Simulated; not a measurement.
# Cr4Sn8, r2SCAN: a self-consistent calculation at fixed positions

Program: an electronic-structure code (development build), plane waves with its own PAW datasets. The cell is strained, with displaced atoms. It was generated, and needn't be a real material.

## Input

Lengths are in Å, energies in eV and positions fractional. Keys for the starting density, mixing and convergence are left out.

```yaml
crystal:
  lattice:
    - [-0.079987, 5.591521, 0.004867]
    - [-0.033934, -2.787475, 9.193507]
    - [4.718844, 2.726244, -0.035303]
  atoms:
    - { symbol: Cr, position: [0.079984, 0.272649, 0.015996] }
    - { symbol: Cr, position: [0.830662, 0.774205, 0.066754] }
    - { symbol: Cr, position: [0.119198, 0.25595, 0.469794] }
    - { symbol: Cr, position: [0.356006, 0.757689, 0.457559] }
    - { symbol: Sn, position: [0.388064, 0.809272, 0.992796] }
    - { symbol: Sn, position: [0.554669, 0.162438, 0.036527] }
    - { symbol: Sn, position: [0.888943, 0.686628, 0.525666] }
    - { symbol: Sn, position: [0.705001, 0.330387, 0.435538] }
    - { symbol: Sn, position: [0.764954, 0.001764, 0.384913] }
    - { symbol: Sn, position: [0.164963, 0.99058, 0.641652] }
    - { symbol: Sn, position: [0.469681, 0.483843, 0.081353] }
    - { symbol: Sn, position: [0.129208, 0.519989, 0.785865] }
kpoints:
  mp_grid: { grid: [4, 2, 4], shift: [0.0, 0.0, 0.5] }
magnetization:
  spin_polarized: false
scf:
  occupations: { method: fermi_dirac }
  lower_state_search: "off"
hamiltonian:
  pseudopotentials: { kind: paw }
  xc: r2scan
basis:
  ecutwfc: 500
```

## Result

- Free energy: -61832.5538 eV per cell, -5152.7128 eV per atom (its zero depends on the PAW datasets)
- Energy extrapolated to zero smearing: -61832.3791 eV per cell
- Valence electrons: 168
- k-points at the start of the run: 16
- Spin: not polarised

Electrons near each atom are the smooth valence density's integral over a sphere (radii in Å: Cr 1.40, Sn 1.40). The spheres may overlap, only waves up to 11 Å⁻¹ are summed, and the values aren't ionic charges.

| Atom | Electrons |
|---|---|
| Cr 1 | 13.48 |
| Cr 2 | 13.39 |
| Cr 3 | 13.30 |
| Cr 4 | 13.75 |
| Sn 5 | 12.35 |
| Sn 6 | 12.29 |
| Sn 7 | 12.43 |
| Sn 8 | 12.41 |
| Sn 9 | 12.36 |
| Sn 10 | 12.31 |
| Sn 11 | 12.28 |
| Sn 12 | 12.30 |

Long-wave Fourier components of the smooth valence density, as its integral over the cell times exp(-iG·r), in electrons:

| h k l | d, Å | Re | Im |
|---|---|---|---|
| 0 1 0 | 9.195 | 0.62 | 2.56 |
| 0 0 1 | 4.757 | -2.83 | -9.40 |
| 1 0 0 | 4.729 | 7.47 | -7.03 |
| 1 -1 0 | 4.707 | -1.03 | 11.9 |
| 1 -1 1 | 4.615 | 13.8 | -0.88 |
| 1 0 1 | 4.600 | 3.32 | 12.3 |
| 0 2 0 | 4.598 | -29.1 | 8.46 |
| 0 1 -1 | 4.253 | -2.45 | 2.35 |
| 0 1 1 | 4.198 | -13.5 | -5.86 |
| 1 1 0 | 3.836 | -2.45 | -1.90 |
| 1 -2 0 | 3.801 | -10.0 | 1.62 |
| 1 -2 1 | 3.772 | -1.90 | -11.9 |
| 1 1 1 | 3.747 | -5.08 | 3.71 |
| 0 2 -1 | 3.333 | -7.39 | -13.9 |

This state isn't known to be the ground state.
